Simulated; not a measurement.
# Sb4Zr4Pd4, a composed functional: a self-consistent calculation at fixed positions

Program: an electronic-structure code (development build), plane waves with its own PAW datasets. The cell is strained, with displaced atoms. It was generated, and needn't be a real material.

## Input

Lengths are in Å, energies in eV and positions fractional. Keys for the starting density, mixing and convergence are left out.

```yaml
crystal:
  lattice:
    - [6.57601, 0.025492, 0.048103]
    - [0.016045, 4.17913, 0.00757]
    - [0.055558, 0.013891, 7.691709]
  atoms:
    - { symbol: Sb, position: [0.298182, 0.235408, 0.112916] }
    - { symbol: Sb, position: [0.226342, 0.75697, 0.596765] }
    - { symbol: Sb, position: [0.747304, 0.300723, 0.396968] }
    - { symbol: Sb, position: [0.767083, 0.713917, 0.890353] }
    - { symbol: Zr, position: [0.537273, 0.298734, 0.692723] }
    - { symbol: Zr, position: [0.968537, 0.712973, 0.209153] }
    - { symbol: Zr, position: [0.021299, 0.195642, 0.786945] }
    - { symbol: Zr, position: [0.471521, 0.774884, 0.315541] }
    - { symbol: Pd, position: [0.673343, 0.241344, 0.079166] }
    - { symbol: Pd, position: [0.825306, 0.756297, 0.566143] }
    - { symbol: Pd, position: [0.153966, 0.285004, 0.426832] }
    - { symbol: Pd, position: [0.36965, 0.654893, 0.939311] }
kpoints:
  mp_grid: { grid: [3, 4, 3], shift: [0.0, 0.0, 0.5] }
magnetization:
  spin_polarized: false
scf:
  occupations: { method: fermi_dirac }
  lower_state_search: "off"
hamiltonian:
  pseudopotentials: { kind: paw }
  xc: { exchange: { slater: 0.75, rpw86: 0.25 }, correlation: lyp }
basis:
  ecutwfc: 420
```

## Result

- Free energy: -69056.8115 eV per cell, -5754.7343 eV per atom (its zero depends on the PAW datasets)
- Energy extrapolated to zero smearing: -69056.7261 eV per cell
- Valence electrons: 180
- k-points at the start of the run: 19
- Spin: not polarised

Electrons near each atom are the smooth valence density's integral over a sphere (radii in Å: Sb 1.40, Zr 1.40, Pd 1.40). The spheres may overlap, only waves up to 11 Å⁻¹ are summed, and the values aren't ionic charges.

| Atom | Electrons |
|---|---|
| Sb 1 | 13.79 |
| Sb 2 | 13.70 |
| Sb 3 | 13.84 |
| Sb 4 | 13.69 |
| Zr 5 | 10.26 |
| Zr 6 | 10.19 |
| Zr 7 | 10.23 |
| Zr 8 | 10.31 |
| Pd 9 | 17.77 |
| Pd 10 | 17.85 |
| Pd 11 | 17.78 |
| Pd 12 | 17.78 |

Long-wave Fourier components of the smooth valence density, as its integral over the cell times exp(-iG·r), in electrons:

| h k l | d, Å | Re | Im |
|---|---|---|---|
| 0 0 1 | 7.691 | -4.11 | -2.82 |
| 1 0 0 | 6.575 | -2.68 | 5.47 |
| 1 0 1 | 5.034 | -24.0 | 4.02 |
| 1 0 -1 | 4.962 | -19.9 | -1.71 |
| 0 1 0 | 4.179 | -14.7 | -1.27 |
| 0 0 2 | 3.845 | 20.8 | -0.84 |
| 0 1 1 | 3.677 | -22.4 | -3.54 |
| 0 1 -1 | 3.667 | 17.2 | -2.30 |
| 1 1 0 | 3.539 | 2.81 | 3.59 |
| 1 -1 0 | 3.515 | 6.55 | -2.08 |
| 1 0 2 | 3.341 | -4.91 | 1.69 |
| 1 0 -2 | 3.299 | -1.69 | -2.25 |
| 2 0 0 | 3.288 | -31.3 | 5.18 |
| 1 1 1 | 3.228 | 9.53 | 12.3 |

This state isn't known to be the ground state.
